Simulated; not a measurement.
# Ga4Eu2, r2SCAN +U: a self-consistent calculation at fixed positions

Program: an electronic-structure code (development build), plane waves with its own PAW datasets. The cell matches entry 1524294 of the Crystallography Open Database, at 1.010 times its volume per atom.

## Input

Lengths are in Å, energies in eV and positions fractional. Keys for the starting density, mixing and convergence are left out.

```yaml
crystal:
  lattice:
    - [2.17990103, 3.77569895, 0.0]
    - [-2.17990103, 3.77569895, 4.53539822]
    - [4.35980205, 0.0, 4.53539822]
  atoms:
    - { symbol: Ga, position: [0.25, 0.4167, 0.0833] }
    - { symbol: Ga, position: [0.75, 0.9167, 0.5833] }
    - { symbol: Ga, position: [0.24995, 0.08335, 0.41665] }
    - { symbol: Ga, position: [0.74995, 0.58335, 0.91665] }
    - { symbol: Eu, position: [0.0, 0.0, 0.0] }
    - { symbol: Eu, position: [0.5, 0.5, 0.5] }
kpoints:
  mp_grid: { grid: [5, 3, 3], shift: [0.0, 0.0, 0.0] }
magnetization:
  spin_polarized: true
scf:
  occupations: { method: fermi_dirac }
hamiltonian:
  pseudopotentials: { kind: paw }
  xc: r2scan
  hubbard:
    projectors: atomic
    sites: [{ species: Eu, l: f, u: 4.26, j: 0.59 }]
basis:
  ecutwfc: 500
```

## Result

- Free energy: -32724.8600 eV per cell, -5454.1433 eV per atom (its zero depends on the PAW datasets)
- Energy extrapolated to zero smearing: -32724.8085 eV per cell
- Valence electrons: 86
- k-points at the start of the run: 23
- Spin: collinear
- Total spin moment of the cell: about 14.3 μB

Electrons near each atom are the smooth valence density's integral over a sphere (radii in Å: Ga 1.40, Eu 1.40). The spheres may overlap, only waves up to 11 Å⁻¹ are summed, and the values aren't ionic charges. The spin moments are the program's own, from other spheres that don't overlap.

| Atom | Electrons | Spin moment, μB |
|---|---|---|
| Ga 1 | 12.13 | -0.01 |
| Ga 2 | 12.13 | -0.01 |
| Ga 3 | 12.13 | -0.01 |
| Ga 4 | 12.13 | -0.01 |
| Eu 5 | 14.81 | 6.96 |
| Eu 6 | 14.81 | 6.96 |

Long-wave Fourier components of the smooth valence density, as its integral over the cell times exp(-iG·r), in electrons:

| h k l | d, Å | Re | Im |
|---|---|---|---|
| 0 1 1 | 4.535 | -18.0 | 0.00 |
| 1 0 1 | 3.776 | 2.70 | -0.01 |
| 0 1 -1 | 3.776 | 2.72 | 0.01 |
| 1 1 0 | 3.776 | 2.72 | 0.00 |
| 1 1 2 | 2.902 | 36.9 | 0.01 |
| 1 -1 0 | 2.902 | 36.9 | 0.01 |
| 0 0 2 | 2.902 | 36.9 | 0.01 |
| 0 2 0 | 2.902 | 36.9 | -0.01 |
| 1 2 1 | 2.902 | 36.9 | 0.00 |
| 1 0 -1 | 2.902 | 36.9 | 0.00 |
| 0 2 2 | 2.268 | 44.8 | 0.00 |
| 1 -1 2 | 2.180 | 43.2 | 0.02 |
| 2 1 1 | 2.180 | 43.2 | 0.01 |
| 1 2 -1 | 2.180 | 43.2 | -0.01 |

This state isn't known to be the ground state.
